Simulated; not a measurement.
# Mg2Cu4O6, PBE: a self-consistent calculation at fixed positions

Program: an electronic-structure code (development build), plane waves with its own PAW datasets. The cell is disordered. It was generated, and needn't be a real material.

## Input

Lengths are in Å, energies in eV and positions fractional. Keys for the starting density, mixing and convergence are left out.

```yaml
crystal:
  lattice:
    - [4.993291, 0.014764, -0.120325]
    - [0.142401, 5.170486, -0.190746]
    - [-0.421413, -0.176476, 4.643386]
  atoms:
    - { symbol: Mg, position: [0.47347, 0.106433, 0.893771] }
    - { symbol: Mg, position: [0.947199, 0.986252, 0.795672] }
    - { symbol: Cu, position: [0.703544, 0.730507, 0.147461] }
    - { symbol: Cu, position: [0.269996, 0.837101, 0.450766] }
    - { symbol: Cu, position: [0.833813, 0.286244, 0.284423] }
    - { symbol: Cu, position: [0.311879, 0.377627, 0.490293] }
    - { symbol: O, position: [0.105128, 0.36713, 0.864436] }
    - { symbol: O, position: [0.239243, 0.750931, 0.012212] }
    - { symbol: O, position: [0.18269, 0.11266, 0.171198] }
    - { symbol: O, position: [0.647219, 0.669186, 0.604075] }
    - { symbol: O, position: [0.386296, 0.4761, 0.085918] }
    - { symbol: O, position: [0.627155, 0.01672, 0.466614] }
kpoints:
  mp_grid: { grid: [4, 4, 4], shift: [0.0, 0.5, 0.5] }
magnetization:
  spin_polarized: false
scf:
  occupations: { method: cold, width: 0.0134 }
  lower_state_search: "off"
hamiltonian:
  pseudopotentials: { kind: paw }
  xc: pbe
basis:
  ecutwfc: 420
```

## Result

- Free energy: -33736.1457 eV per cell, -2811.3455 eV per atom (its zero depends on the PAW datasets)
- Energy extrapolated to zero smearing: -33736.1456 eV per cell
- Valence electrons: 132
- k-points at the start of the run: 32
- Spin: not polarised

Electrons near each atom are the smooth valence density's integral over a sphere (radii in Å: Mg 1.40, Cu 1.40, O 0.95). The spheres may overlap, only waves up to 11 Å⁻¹ are summed, and the values aren't ionic charges.

| Atom | Electrons |
|---|---|
| Mg 1 | 9.59 |
| Mg 2 | 9.62 |
| Cu 3 | 18.60 |
| Cu 4 | 19.00 |
| Cu 5 | 18.63 |
| Cu 6 | 18.81 |
| O 7 | 5.51 |
| O 8 | 5.57 |
| O 9 | 5.70 |
| O 10 | 5.48 |
| O 11 | 5.59 |
| O 12 | 5.65 |

Long-wave Fourier components of the smooth valence density, as its integral over the cell times exp(-iG·r), in electrons:

| h k l | d, Å | Re | Im |
|---|---|---|---|
| 0 1 0 | 5.159 | 3.86 | -0.30 |
| 1 0 0 | 4.961 | -9.37 | -9.09 |
| 0 0 1 | 4.622 | -11.0 | -24.3 |
| 1 1 0 | 3.617 | 0.54 | -7.73 |
| 1 0 -1 | 3.589 | -6.80 | 16.0 |
| 0 1 -1 | 3.577 | 2.38 | -3.77 |
| 1 -1 0 | 3.536 | 7.07 | 11.8 |
| 0 1 1 | 3.323 | 3.12 | 12.7 |
| 1 0 1 | 3.207 | 17.8 | 17.6 |
| 1 1 -1 | 3.054 | 8.10 | 2.51 |
| 1 -1 -1 | 2.849 | 6.56 | -9.74 |
| 1 -1 1 | 2.769 | 11.8 | 4.01 |
| 1 1 1 | 2.680 | -29.3 | -6.98 |
| 0 2 0 | 2.580 | -21.0 | 19.8 |

This state isn't known to be the ground state.
